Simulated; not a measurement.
# Ba3AlPd4Na4H12, r2SCAN: a self-consistent calculation at fixed positions

Program: an electronic-structure code (development build), plane waves with its own PAW datasets. The cell is a crystal's, with a point defect. It was generated, and needn't be a real material.

## Input

Lengths are in Å, energies in eV and positions fractional. Keys for the starting density, mixing and convergence are left out.

```yaml
crystal:
  lattice:
    - [3.33513, 5.484044, -6.199443]
    - [-3.16242, 5.215502, -0.145895]
    - [3.144919, 5.03657, 5.71785]
  atoms:
    - { symbol: Ba, position: [0.200301, 0.70657, 0.434022] }
    - { symbol: Ba, position: [0.701253, 0.689053, 0.977579] }
    - { symbol: Al, position: [0.287597, 0.353252, 0.043768] }
    - { symbol: Ba, position: [0.752863, 0.386039, 0.548693] }
    - { symbol: Pd, position: [0.051726, 0.359859, 0.287046] }
    - { symbol: Pd, position: [0.527036, 0.384605, 0.785515] }
    - { symbol: Pd, position: [0.445585, 0.661954, 0.21547] }
    - { symbol: Pd, position: [0.942685, 0.69598, 0.726053] }
    - { symbol: Na, position: [0.995283, 0.060855, 0.978333] }
    - { symbol: Na, position: [0.503319, 0.058048, 0.469815] }
    - { symbol: Na, position: [0.218361, 0.992284, 0.770031] }
    - { symbol: Na, position: [0.745814, 0.982686, 0.224416] }
    - { symbol: H, position: [0.468742, 0.101061, 0.725201] }
    - { symbol: H, position: [0.901564, 0.171812, 0.198596] }
    - { symbol: H, position: [0.038224, 0.310108, 0.825533] }
    - { symbol: H, position: [0.549908, 0.299067, 0.26223] }
    - { symbol: H, position: [0.205897, 0.163123, 0.448591] }
    - { symbol: H, position: [0.717376, 0.149823, 0.975175] }
    - { symbol: H, position: [0.042868, 0.873124, 0.769914] }
    - { symbol: H, position: [0.533638, 0.82452, 0.272506] }
    - { symbol: H, position: [0.462532, 0.669606, 0.720513] }
    - { symbol: H, position: [0.96446, 0.657057, 0.174522] }
    - { symbol: H, position: [0.315901, 0.852997, 0.97225] }
    - { symbol: H, position: [0.781754, 0.878521, 0.565425] }
kpoints:
  mp_grid: { grid: [2, 4, 3], shift: [0.0, 0.5, 0.0] }
magnetization:
  spin_polarized: false
scf:
  occupations: { method: fermi_dirac }
  lower_state_search: "off"
hamiltonian:
  pseudopotentials: { kind: paw }
  xc: r2scan
basis:
  ecutwfc: 500
```

## Result

- Free energy: -52526.1412 eV per cell, -2188.5892 eV per atom (its zero depends on the PAW datasets)
- Energy extrapolated to zero smearing: -52526.0655 eV per cell
- Valence electrons: 153
- k-points at the start of the run: 12
- Spin: not polarised

Electrons near each atom are the smooth valence density's integral over a sphere (radii in Å: Ba 1.40, Al 1.40, Pd 1.40, Na 1.40, H 0.66). The spheres may overlap, only waves up to 11 Å⁻¹ are summed, and the values aren't ionic charges.

| Atom | Electrons |
|---|---|
| Ba 1 | 7.36 |
| Ba 2 | 7.37 |
| Al 3 | 1.49 |
| Ba 4 | 7.37 |
| Pd 5 | 17.33 |
| Pd 6 | 17.39 |
| Pd 7 | 17.37 |
| Pd 8 | 17.31 |
| Na 9 | 8.41 |
| Na 10 | 8.31 |
| Na 11 | 8.46 |
| Na 12 | 8.39 |
| H 13 | 0.59 |
| H 14 | 0.61 |
| H 15 | 0.63 |
| H 16 | 0.62 |
| H 17 | 0.64 |
| H 18 | 0.63 |
| H 19 | 0.67 |
| H 20 | 0.69 |
| H 21 | 0.72 |
| H 22 | 0.67 |
| H 23 | 0.61 |
| H 24 | 0.63 |

Long-wave Fourier components of the smooth valence density, as its integral over the cell times exp(-iG·r), in electrons:

| h k l | d, Å | Re | Im |
|---|---|---|---|
| 1 0 0 | 8.338 | 0.07 | 4.89 |
| 0 0 1 | 7.818 | -0.60 | 0.04 |
| 1 0 -1 | 5.944 | 7.24 | 2.12 |
| 1 1 0 | 5.533 | 7.05 | -2.26 |
| 1 0 1 | 5.489 | -7.37 | 7.42 |
| 0 1 0 | 5.428 | -12.2 | 7.80 |
| 0 1 1 | 5.311 | 2.74 | 4.98 |
| 1 1 1 | 5.227 | -5.34 | 0.84 |
| 2 0 0 | 4.169 | 34.8 | -3.20 |
| 2 1 0 | 4.078 | -42.0 | -7.85 |
| 1 1 -1 | 4.034 | 28.1 | -14.3 |
| 1 -1 -1 | 3.982 | -36.8 | -6.28 |
| 1 -1 0 | 3.953 | 5.21 | -0.76 |
| 0 1 -1 | 3.917 | 4.55 | 2.61 |

This state isn't known to be the ground state.
